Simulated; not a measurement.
# Pt3ZnHg4Pd4, r2SCAN: a self-consistent calculation at fixed positions

Program: an electronic-structure code (development build), plane waves with its own PAW datasets. The cell is a stack of two films. It was generated, and needn't be a real material.

## Input

Lengths are in Å, energies in eV and positions fractional. Keys for the starting density, mixing and convergence are left out.

```yaml
crystal:
  lattice:
    - [3.937254, 0.005845, 0.018915]
    - [-0.00888, -5.948827, -0.07011]
    - [0.046303, 0.112959, 9.505508]
  atoms:
    - { symbol: Pt, position: [0.164879, 0.452008, 0.075187] }
    - { symbol: Pt, position: [0.176206, 0.962302, 0.069911] }
    - { symbol: Pt, position: [0.681404, 0.711984, 0.220755] }
    - { symbol: Zn, position: [0.666852, 0.218472, 0.218403] }
    - { symbol: Hg, position: [0.003085, 0.144812, 0.582418] }
    - { symbol: Hg, position: [0.996888, 0.638212, 0.910621] }
    - { symbol: Pd, position: [0.488465, 0.385323, 0.4052] }
    - { symbol: Pd, position: [0.48606, 0.890713, 0.747669] }
    - { symbol: Pd, position: [0.495673, 0.886671, 0.418751] }
    - { symbol: Pd, position: [0.495478, 0.388028, 0.753353] }
    - { symbol: Hg, position: [0.98109, 0.642707, 0.581354] }
    - { symbol: Hg, position: [0.001989, 0.153951, 0.90887] }
kpoints:
  mp_grid: { grid: [5, 3, 2], shift: [0.0, 0.0, 0.0] }
magnetization:
  spin_polarized: false
scf:
  occupations: { method: cold, width: 0.1415 }
  lower_state_search: "off"
hamiltonian:
  pseudopotentials: { kind: paw }
  xc: r2scan
basis:
  ecutwfc: 500
```

## Result

- Free energy: -124180.2010 eV per cell, -10348.3501 eV per atom (its zero depends on the PAW datasets)
- Energy extrapolated to zero smearing: -124180.2068 eV per cell
- Valence electrons: 218
- k-points at the start of the run: 16
- Spin: not polarised

Electrons near each atom are the smooth valence density's integral over a sphere (radii in Å: Pt 1.40, Zn 1.40, Hg 1.40, Pd 1.40). The spheres may overlap, only waves up to 11 Å⁻¹ are summed, and the values aren't ionic charges.

| Atom | Electrons |
|---|---|
| Pt 1 | 17.73 |
| Pt 2 | 17.64 |
| Pt 3 | 17.06 |
| Zn 4 | 11.52 |
| Hg 5 | 18.62 |
| Hg 6 | 19.47 |
| Pd 7 | 17.37 |
| Pd 8 | 17.21 |
| Pd 9 | 17.43 |
| Pd 10 | 17.22 |
| Hg 11 | 18.60 |
| Hg 12 | 19.54 |

Long-wave Fourier components of the smooth valence density, as its integral over the cell times exp(-iG·r), in electrons:

| h k l | d, Å | Re | Im |
|---|---|---|---|
| 0 0 1 | 9.503 | 5.87 | 12.3 |
| 0 1 0 | 5.948 | -2.61 | 2.21 |
| 0 1 -1 | 5.096 | -5.79 | -3.67 |
| 0 1 1 | 4.989 | 2.18 | 0.60 |
| 0 0 2 | 4.752 | 8.86 | -3.71 |
| 1 0 0 | 3.937 | 6.84 | -4.35 |
| 0 1 -2 | 3.756 | 0.26 | -0.51 |
| 0 1 2 | 3.670 | 4.78 | -3.71 |
| 1 0 1 | 3.650 | 40.3 | 4.81 |
| 1 0 -1 | 3.625 | 21.2 | -37.4 |
| 1 -1 0 | 3.287 | 3.50 | -1.48 |
| 1 1 0 | 3.279 | -6.70 | -4.89 |
| 0 0 3 | 3.168 | -8.23 | -1.89 |
| 1 -1 1 | 3.127 | -0.70 | -3.71 |

This state isn't known to be the ground state.
